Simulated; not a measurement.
# Ag2K2F8, a composed functional: a self-consistent calculation at fixed positions

Program: an electronic-structure code (development build), plane waves with its own PAW datasets. The cell is a known structure type with other elements put in, at an estimated volume, with no exact symmetry. It was generated, and needn't be a real material.

## Input

Lengths are in Å, energies in eV and positions fractional. Keys for the starting density, mixing and convergence are left out.

```yaml
crystal:
  lattice:
    - [0.03258289, 5.50891831, -0.06011934]
    - [5.74314113, 0.03258289, 0.10883164]
    - [2.78034252, 2.83014499, -5.69213255]
  atoms:
    - { symbol: Ag, position: [0.488868, 0.993328, 0.012095] }
    - { symbol: Ag, position: [0.987063, 0.497899, 0.988904] }
    - { symbol: K, position: [0.251206, 0.240543, 0.499271] }
    - { symbol: K, position: [0.751602, 0.770269, 0.493826] }
    - { symbol: F, position: [0.763937, 0.275486, 0.771698] }
    - { symbol: F, position: [0.253299, 0.453517, 0.774745] }
    - { symbol: F, position: [0.457038, 0.952082, 0.780844] }
    - { symbol: F, position: [0.945029, 0.800361, 0.781819] }
    - { symbol: F, position: [0.707687, 0.561338, 0.242009] }
    - { symbol: F, position: [0.229284, 0.744102, 0.230922] }
    - { symbol: F, position: [0.064955, 0.248327, 0.228664] }
    - { symbol: F, position: [0.552551, 0.02714, 0.219064] }
kpoints:
  mp_grid: { grid: [4, 4, 3], shift: [0.5, 0.5, 0.5] }
magnetization:
  spin_polarized: false
scf:
  occupations: { method: fermi_dirac }
  lower_state_search: "off"
hamiltonian:
  pseudopotentials: { kind: paw }
  xc: { exchange: pbe, correlation: lda }
basis:
  ecutwfc: 420
```

## Result

- Free energy: -24941.4258 eV per cell, -2078.4521 eV per atom (its zero depends on the PAW datasets)
- Energy extrapolated to zero smearing: -24941.4257 eV per cell
- Valence electrons: 112
- k-points at the start of the run: 24
- Spin: not polarised

Electrons near each atom are the smooth valence density's integral over a sphere (radii in Å: Ag 1.40, K 1.40, F 0.96). The spheres may overlap, only waves up to 11 Å⁻¹ are summed, and the values aren't ionic charges.

| Atom | Electrons |
|---|---|
| Ag 1 | 20.03 |
| Ag 2 | 19.17 |
| K 3 | 7.90 |
| K 4 | 7.89 |
| F 5 | 6.74 |
| F 6 | 6.86 |
| F 7 | 6.80 |
| F 8 | 6.74 |
| F 9 | 6.71 |
| F 10 | 6.86 |
| F 11 | 6.71 |
| F 12 | 6.89 |

Long-wave Fourier components of the smooth valence density, as its integral over the cell times exp(-iG·r), in electrons:

| h k l | d, Å | Re | Im |
|---|---|---|---|
| 0 0 1 | 5.712 | 25.9 | -0.59 |
| 0 1 0 | 5.209 | 2.50 | 1.54 |
| 0 1 1 | 5.053 | 2.03 | -0.70 |
| 1 0 1 | 5.004 | -1.38 | 3.29 |
| 1 0 0 | 4.920 | -0.75 | 0.04 |
| 1 1 1 | 3.998 | -32.5 | -0.82 |
| 1 -1 0 | 3.950 | -29.1 | 0.75 |
| 1 -1 1 | 3.314 | -39.1 | -1.91 |
| 1 1 0 | 3.292 | -40.4 | -2.82 |
| 1 1 2 | 3.259 | -37.0 | -1.10 |
| 0 1 -1 | 3.230 | -1.45 | 1.80 |
| 1 -1 -1 | 3.188 | -38.9 | -0.16 |
| 1 0 2 | 3.165 | -0.79 | 4.63 |
| 0 1 2 | 3.119 | -0.73 | -4.89 |

This state isn't known to be the ground state.
